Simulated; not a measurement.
# Ni4As4, r2SCAN: a self-consistent calculation at fixed positions

Program: an electronic-structure code (development build), plane waves with its own PAW datasets. The cell is a known structure type with other elements put in, then strained and with its atoms displaced. It was generated, and needn't be a real material.

## Input

Lengths are in Å, energies in eV and positions fractional. Keys for the starting density, mixing and convergence are left out.

```yaml
crystal:
  lattice:
    - [5.495225, -0.05959, -0.094156]
    - [-0.066006, 5.932664, 0.129946]
    - [-0.058348, 0.072699, 3.480118]
  atoms:
    - { symbol: Ni, position: [0.002157, 0.189937, 0.246695] }
    - { symbol: Ni, position: [0.990259, 0.815586, 0.757462] }
    - { symbol: Ni, position: [0.50504, 0.309103, 0.256763] }
    - { symbol: Ni, position: [0.495283, 0.69951, 0.737626] }
    - { symbol: As, position: [0.224199, 0.571203, 0.273596] }
    - { symbol: As, position: [0.813445, 0.435446, 0.711582] }
    - { symbol: As, position: [0.683878, 0.941972, 0.271392] }
    - { symbol: As, position: [0.298878, 0.084304, 0.704525] }
kpoints:
  mp_grid: { grid: [4, 3, 5], shift: [0.5, 0.5, 0.5] }
magnetization:
  spin_polarized: false
scf:
  occupations: { method: methfessel_paxton, width: 0.1138 }
  lower_state_search: "off"
hamiltonian:
  pseudopotentials: { kind: paw }
  xc: r2scan
basis:
  ecutwfc: 500
```

## Result

- Free energy: -42840.6362 eV per cell, -5355.0795 eV per atom (its zero depends on the PAW datasets)
- Energy extrapolated to zero smearing: -42840.6364 eV per cell
- Valence electrons: 132
- k-points at the start of the run: 30
- Spin: not polarised

Electrons near each atom are the smooth valence density's integral over a sphere (radii in Å: Ni 1.38, As 1.40). The spheres may overlap, only waves up to 11 Å⁻¹ are summed, and the values aren't ionic charges.

| Atom | Electrons |
|---|---|
| Ni 1 | 17.93 |
| Ni 2 | 17.78 |
| Ni 3 | 18.03 |
| Ni 4 | 17.94 |
| As 5 | 14.35 |
| As 6 | 14.22 |
| As 7 | 14.32 |
| As 8 | 14.33 |

Long-wave Fourier components of the smooth valence density, as the integral over the cell of the density times exp(-iG·r), in electrons:

| h k l | d, Å | Re | Im |
|---|---|---|---|
| 0 1 0 | 5.928 | 1.25 | -1.38 |
| 1 0 0 | 5.492 | -2.05 | -0.53 |
| 1 -1 0 | 4.071 | 9.02 | 2.54 |
| 1 1 0 | 3.987 | 8.28 | -0.22 |
| 0 0 1 | 3.476 | -9.58 | -0.60 |
| 0 1 1 | 3.055 | -33.7 | 1.28 |
| 1 0 -1 | 2.982 | 3.48 | -2.49 |
| 0 2 0 | 2.964 | -14.6 | -0.81 |
| 0 1 -1 | 2.945 | 34.7 | 0.95 |
| 1 0 1 | 2.894 | 2.08 | 3.94 |
| 2 0 0 | 2.746 | 22.4 | 3.44 |
| 1 -1 -1 | 2.716 | -29.1 | -0.52 |
| 1 -2 0 | 2.631 | 28.5 | 0.82 |
| 1 1 1 | 2.626 | 31.7 | -0.95 |

This state isn't known to be the ground state. Spin polarisation was switched off, and a magnetic state may lie much lower.
